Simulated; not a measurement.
# Sn8O16, r2SCAN +U: a self-consistent calculation at fixed positions

Program: an electronic-structure code (development build), plane waves with its own PAW datasets. The cell is a crystal's, with a point defect. It was generated, and needn't be a real material.

## Input

Lengths are in Å, energies in eV and positions fractional. Keys for the starting density, mixing and convergence are left out.

```yaml
crystal:
  lattice:
    - [4.75853647, 4.75853647, 0.0]
    - [-4.75853647, 4.75853647, 0.0]
    - [0.0, 0.0, 6.28126815]
  atoms:
    - { symbol: Sn, position: [0.0, 0.008934289, 0.011395776] }
    - { symbol: Sn, position: [0.0, 0.008934289, 0.488604224] }
    - { symbol: Sn, position: [0.5, 0.5, 0.0] }
    - { symbol: Sn, position: [0.5, 0.5, 0.5] }
    - { symbol: Sn, position: [0.5, 0.0, 0.25] }
    - { symbol: Sn, position: [0.5, 0.0, 0.75] }
    - { symbol: Sn, position: [0.0, 0.5, 0.25] }
    - { symbol: Sn, position: [0.0, 0.486109039, 0.75] }
    - { symbol: O, position: [0.304, 0.0, 0.0] }
    - { symbol: O, position: [0.304, 0.0, 0.5] }
    - { symbol: O, position: [0.804, 0.5, 0.0] }
    - { symbol: O, position: [0.804, 0.5, 0.5] }
    - { symbol: O, position: [0.696, 0.0, 0.0] }
    - { symbol: O, position: [0.696, 0.0, 0.5] }
    - { symbol: O, position: [0.196, 0.5, 0.0] }
    - { symbol: O, position: [0.196, 0.5, 0.5] }
    - { symbol: O, position: [0.5, 0.696, 0.25] }
    - { symbol: O, position: [0.5, 0.696, 0.75] }
    - { symbol: O, position: [0.0, 0.196, 0.25] }
    - { symbol: O, position: [0.0, 0.196, 0.75] }
    - { symbol: O, position: [0.5, 0.304, 0.25] }
    - { symbol: O, position: [0.5, 0.304, 0.75] }
    - { symbol: O, position: [0.0, 0.804, 0.25] }
    - { symbol: O, position: [0.0, 0.804, 0.75], spin: 1.0 }
kpoints:
  mp_grid: { grid: [3, 3, 3], shift: [0.0, 0.0, 0.0] }
magnetization:
  spin_polarized: true
scf:
  occupations: { method: fermi_dirac }
hamiltonian:
  pseudopotentials: { kind: paw }
  xc: r2scan
  hubbard:
    projectors: all-electron-ortho-atomic
    sites: [{ species: O, l: p, u_eff: 7.97 }]
basis:
  ecutwfc: 500
total_charge: 1
```

## Result

- Free energy: -57375.5635 eV per cell, -2390.6485 eV per atom (its zero depends on the PAW datasets)
- Energy extrapolated to zero smearing: -57375.5635 eV per cell
- Valence electrons: 207
- k-points at the start of the run: 8
- Spin: collinear

Electrons near each atom are the smooth valence density's integral over a sphere (radii in Å: Sn 1.40, O 0.95). The spheres may overlap, only waves up to 11 Å⁻¹ are summed, and the values aren't ionic charges. The spin moments are the program's own, from other spheres that don't overlap.

| Atom | Electrons | Spin moment, μB |
|---|---|---|
| Sn 1 | 12.60 | 0.00 |
| Sn 2 | 12.60 | 0.00 |
| Sn 3 | 12.56 | 0.00 |
| Sn 4 | 12.56 | 0.00 |
| Sn 5 | 12.55 | 0.00 |
| Sn 6 | 12.56 | 0.00 |
| Sn 7 | 12.56 | 0.00 |
| Sn 8 | 12.60 | 0.00 |
| O 9 | 5.91 | 0.01 |
| O 10 | 5.91 | 0.01 |
| O 11 | 5.91 | 0.00 |
| O 12 | 5.91 | 0.00 |
| O 13 | 5.91 | 0.01 |
| O 14 | 5.91 | 0.01 |
| O 15 | 5.91 | 0.00 |
| O 16 | 5.91 | 0.00 |
| O 17 | 5.91 | 0.00 |
| O 18 | 5.91 | 0.00 |
| O 19 | 5.99 | 0.00 |
| O 20 | 5.94 | 0.00 |
| O 21 | 5.91 | 0.00 |
| O 22 | 5.91 | 0.00 |
| O 23 | 5.92 | 0.00 |
| O 24 | 5.56 | 0.87 |

Long-wave Fourier components of the smooth valence density, as its integral over the cell times exp(-iG·r), in electrons:

| h k l | d, Å | Re | Im |
|---|---|---|---|
| 0 1 0 | 6.730 | -0.14 | -2.59 |
| 1 0 0 | 6.730 | -0.35 | 0.00 |
| 0 0 1 | 6.281 | 0.00 | -1.95 |
| 1 1 0 | 4.758 | -0.10 | -2.35 |
| 1 -1 0 | 4.758 | -0.10 | 2.35 |
| 0 1 1 | 4.592 | 1.19 | -1.56 |
| 0 1 -1 | 4.592 | -1.19 | 1.56 |
| 1 0 1 | 4.592 | 0.00 | -1.79 |
| 1 0 -1 | 4.592 | 0.00 | 1.79 |
| 1 1 1 | 3.793 | 1.05 | -1.42 |
| 1 1 -1 | 3.793 | -1.05 | 1.42 |
| 1 -1 1 | 3.793 | -1.05 | -1.42 |
| 1 -1 -1 | 3.793 | 1.05 | 1.42 |
| 0 2 0 | 3.365 | 77.8 | -0.68 |

This state isn't known to be the ground state.
